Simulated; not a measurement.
# Ga3Ta, a composed functional: a self-consistent calculation at fixed positions

Program: an electronic-structure code (development build), plane waves with its own PAW datasets. The cell is strained, with displaced atoms. It was generated, and needn't be a real material.

## Input

Lengths are in Å, energies in eV and positions fractional. Keys for the starting density, mixing and convergence are left out.

```yaml
crystal:
  lattice:
    - [-0.033222, 3.887992, 0.061047]
    - [3.801412, -0.033222, 0.023594]
    - [1.856268, 1.855385, -4.28299]
  atoms:
    - { symbol: Ga, position: [0.521156, 0.485685, 0.023217] }
    - { symbol: Ta, position: [0.920508, 0.844225, 0.102727] }
    - { symbol: Ga, position: [0.770898, 0.225731, 0.501333] }
    - { symbol: Ga, position: [0.233966, 0.814641, 0.473313] }
kpoints:
  mp_grid: { grid: [3, 3, 3], shift: [0, 0, 0] }
magnetization:
  spin_polarized: false
scf:
  occupations: { method: fermi_dirac, width: 0.0183 }
hamiltonian:
  pseudopotentials: { kind: paw }
  xc:
    exchange: pbe
    correlation: pbe
    exx: { coeff: 0.113, omega: 0.137 }
basis:
  ecutwfc: 420
```

## Result

The hybrid ran on the mesh above. Its free energy and density were then corrected to a 5×5×4 mesh, by adding the change that a PBE run showed between the two meshes.

- Free energy: -21280.4871 eV per cell, -5320.1218 eV per atom (its zero depends on the PAW datasets)
- Valence electrons: 52
- k-points at the start of the run: 14
- Spin: not polarised

Electrons near each atom are the smooth valence density's integral over a sphere (radii in Å: Ga 1.40, Ta 1.40). The spheres may overlap, only waves up to 11 Å⁻¹ are summed, and the values aren't ionic charges.

| Atom | Electrons |
|---|---|
| Ga 1 | 12.45 |
| Ta 2 | 11.52 |
| Ga 3 | 12.43 |
| Ga 4 | 12.40 |

Long-wave Fourier components of the smooth valence density, as its integral over the cell times exp(-iG·r), in electrons:

| h k l | d, Å | Re | Im |
|---|---|---|---|
| 0 0 1 | 4.323 | -3.36 | -8.82 |
| 1 0 0 | 3.588 | -0.53 | 5.18 |
| 1 0 1 | 3.502 | -5.69 | 1.30 |
| 0 1 0 | 3.496 | -0.15 | 4.98 |
| 0 1 1 | 3.463 | -6.19 | 3.29 |
| 1 -1 0 | 2.741 | -2.15 | -6.46 |
| 1 1 1 | 2.694 | -4.86 | 3.72 |
| 1 0 -1 | 2.352 | -6.45 | 4.13 |
| 1 -1 -1 | 2.329 | 27.0 | 0.65 |
| 1 1 0 | 2.320 | 23.2 | 1.91 |
| 0 1 -1 | 2.311 | -13.3 | 3.71 |
| 1 -1 1 | 2.301 | 22.4 | -4.15 |
| 0 1 2 | 2.282 | -1.81 | 0.22 |
| 1 0 2 | 2.280 | 0.38 | 0.77 |

This state isn't known to be the ground state.
